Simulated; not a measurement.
# Co4Fe8H4, a composed functional: a self-consistent calculation at fixed positions

Program: an electronic-structure code (development build), plane waves with its own PAW datasets. The cell is a known structure type with other elements put in, at an estimated volume. It was generated, and needn't be a real material.

## Input

Lengths are in Å, energies in eV and positions fractional. Keys for the starting density, mixing and convergence are left out.

```yaml
crystal:
  lattice:
    - [10.617435, 0.0, 0.0]
    - [0.0, 3.226336, 0.0]
    - [0.0, 0.0, 4.909786]
  atoms:
    - { symbol: Co, position: [0.8522, 0.25, 0.0507] }
    - { symbol: Co, position: [0.6478, 0.75, 0.5507] }
    - { symbol: Co, position: [0.3522, 0.25, 0.4493] }
    - { symbol: Co, position: [0.1478, 0.75, 0.9493] }
    - { symbol: Fe, position: [0.2016, 0.25, 0.7062] }
    - { symbol: Fe, position: [0.2984, 0.75, 0.2062] }
    - { symbol: Fe, position: [0.7016, 0.25, 0.7938] }
    - { symbol: Fe, position: [0.7984, 0.75, 0.2938] }
    - { symbol: Fe, position: [0.0501, 0.25, 0.2047] }
    - { symbol: Fe, position: [0.4499, 0.75, 0.7047] }
    - { symbol: Fe, position: [0.5501, 0.25, 0.2953] }
    - { symbol: Fe, position: [0.9499, 0.75, 0.7953] }
    - { symbol: H, position: [0.0805, 0.25, 0.4121] }
    - { symbol: H, position: [0.4195, 0.75, 0.9121] }
    - { symbol: H, position: [0.5805, 0.25, 0.0879] }
    - { symbol: H, position: [0.9195, 0.75, 0.5879] }
kpoints:
  mp_grid: { grid: [2, 6, 4], shift: [0.0, 0.0, 0.5] }
magnetization:
  spin_polarized: false
scf:
  occupations: { method: fermi_dirac }
  lower_state_search: "off"
hamiltonian:
  pseudopotentials: { kind: paw }
  xc:
    exchange: { pbe: { weight: 1.0, kappa: 1.072, mu: 0.1169 } }
    correlation: pbe
basis:
  ecutwfc: 420
```

## Result

- Free energy: -55915.8137 eV per cell, -3494.7384 eV per atom (its zero depends on the PAW datasets)
- Energy extrapolated to zero smearing: -55915.2654 eV per cell
- Valence electrons: 200
- k-points at the start of the run: 16
- Spin: not polarised

Electrons near each atom are the smooth valence density's integral over a sphere (radii in Å: Co 1.39, Fe 1.40, H 0.66). The spheres may overlap, only waves up to 11 Å⁻¹ are summed, and the values aren't ionic charges.

| Atom | Electrons |
|---|---|
| Co 1 | 17.81 |
| Co 2 | 17.81 |
| Co 3 | 17.81 |
| Co 4 | 17.81 |
| Fe 5 | 16.31 |
| Fe 6 | 16.31 |
| Fe 7 | 16.31 |
| Fe 8 | 16.31 |
| Fe 9 | 16.31 |
| Fe 10 | 16.31 |
| Fe 11 | 16.31 |
| Fe 12 | 16.31 |
| H 13 | 1.39 |
| H 14 | 1.39 |
| H 15 | 1.39 |
| H 16 | 1.39 |

Long-wave Fourier components of the smooth valence density, as its integral over the cell times exp(-iG·r), in electrons:

| h k l | d, Å | Re | Im |
|---|---|---|---|
| 2 0 0 | 5.309 | -16.0 | 0.00 |
| 1 0 1 | 4.456 | 40.9 | 0.00 |
| 1 0 -1 | 4.456 | 40.9 | 0.00 |
| 2 0 1 | 3.604 | 14.1 | 0.00 |
| 2 0 -1 | 3.604 | -14.1 | 0.00 |
| 3 0 1 | 2.871 | -27.0 | 0.00 |
| 3 0 -1 | 2.871 | -27.0 | 0.00 |
| 2 1 0 | 2.757 | -6.48 | 0.00 |
| 2 -1 0 | 2.757 | 6.48 | 0.00 |
| 0 1 1 | 2.696 | -16.2 | 0.00 |
| 0 1 -1 | 2.696 | 16.2 | 0.00 |
| 4 0 0 | 2.654 | -13.0 | 0.00 |
| 1 1 1 | 2.613 | 43.4 | 0.00 |
| 1 1 -1 | 2.613 | 43.4 | 0.00 |

This state isn't known to be the ground state.
